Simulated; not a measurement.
# P2B2, r2SCAN: a self-consistent calculation at fixed positions

Program: an electronic-structure code (development build), plane waves with its own PAW datasets. The cell is disordered. It was generated, and needn't be a real material.

## Input

Lengths are in Å, energies in eV and positions fractional. Keys for the starting density, mixing and convergence are left out.

```yaml
crystal:
  lattice:
    - [4.094881, -0.09524, -0.792181]
    - [0.922092, 3.71986, 0.473522]
    - [0.687421, 0.058829, 3.280103]
  atoms:
    - { symbol: P, position: [0.772176, 0.743469, 0.675683] }
    - { symbol: P, position: [0.247729, 0.850122, 0.032134] }
    - { symbol: B, position: [0.954699, 0.336303, 0.268862] }
    - { symbol: B, position: [0.466487, 0.263272, 0.324713] }
kpoints:
  mp_grid: { grid: [5, 5, 6], shift: [0.0, 0.0, 0.5] }
magnetization:
  spin_polarized: false
scf:
  occupations: { method: fermi_dirac, width: 0.0828 }
  lower_state_search: "off"
hamiltonian:
  pseudopotentials: { kind: paw }
  xc: r2scan
basis:
  ecutwfc: 500
```

## Result

- Free energy: -1826.2044 eV per cell, -456.5511 eV per atom (its zero depends on the PAW datasets)
- Energy extrapolated to zero smearing: -1826.1873 eV per cell
- Valence electrons: 16
- k-points at the start of the run: 75
- Spin: not polarised

Electrons near each atom are the smooth valence density's integral over a sphere (radii in Å: P 1.39, B 1.15). The spheres may overlap, only waves up to 11 Å⁻¹ are summed, and the values aren't ionic charges.

| Atom | Electrons |
|---|---|
| P 1 | 4.48 |
| P 2 | 4.48 |
| B 3 | 2.49 |
| B 4 | 2.44 |

Long-wave Fourier components of the smooth valence density, as its integral over the cell times exp(-iG·r), in electrons:

| h k l | d, Å | Re | Im |
|---|---|---|---|
| 1 0 0 | 4.096 | 0.41 | 0.13 |
| 0 1 0 | 3.725 | 0.32 | 1.31 |
| 0 0 1 | 3.293 | 0.26 | -1.37 |
| 1 1 0 | 3.060 | -0.82 | -0.85 |
| 0 1 1 | 2.733 | -1.94 | 1.47 |
| 1 0 -1 | 2.593 | 1.39 | -1.65 |
| 1 0 1 | 2.541 | -0.83 | -1.37 |
| 1 -1 0 | 2.528 | -0.24 | -1.06 |
| 1 1 1 | 2.413 | 0.99 | -1.48 |
| 0 1 -1 | 2.266 | 2.11 | 0.28 |
| 1 -1 -1 | 2.155 | -0.55 | -0.84 |
| 1 1 -1 | 2.102 | 0.78 | -0.19 |
| 2 0 0 | 2.048 | 0.01 | 0.49 |
| 2 1 0 | 1.958 | -0.06 | -1.06 |

This state isn't known to be the ground state.
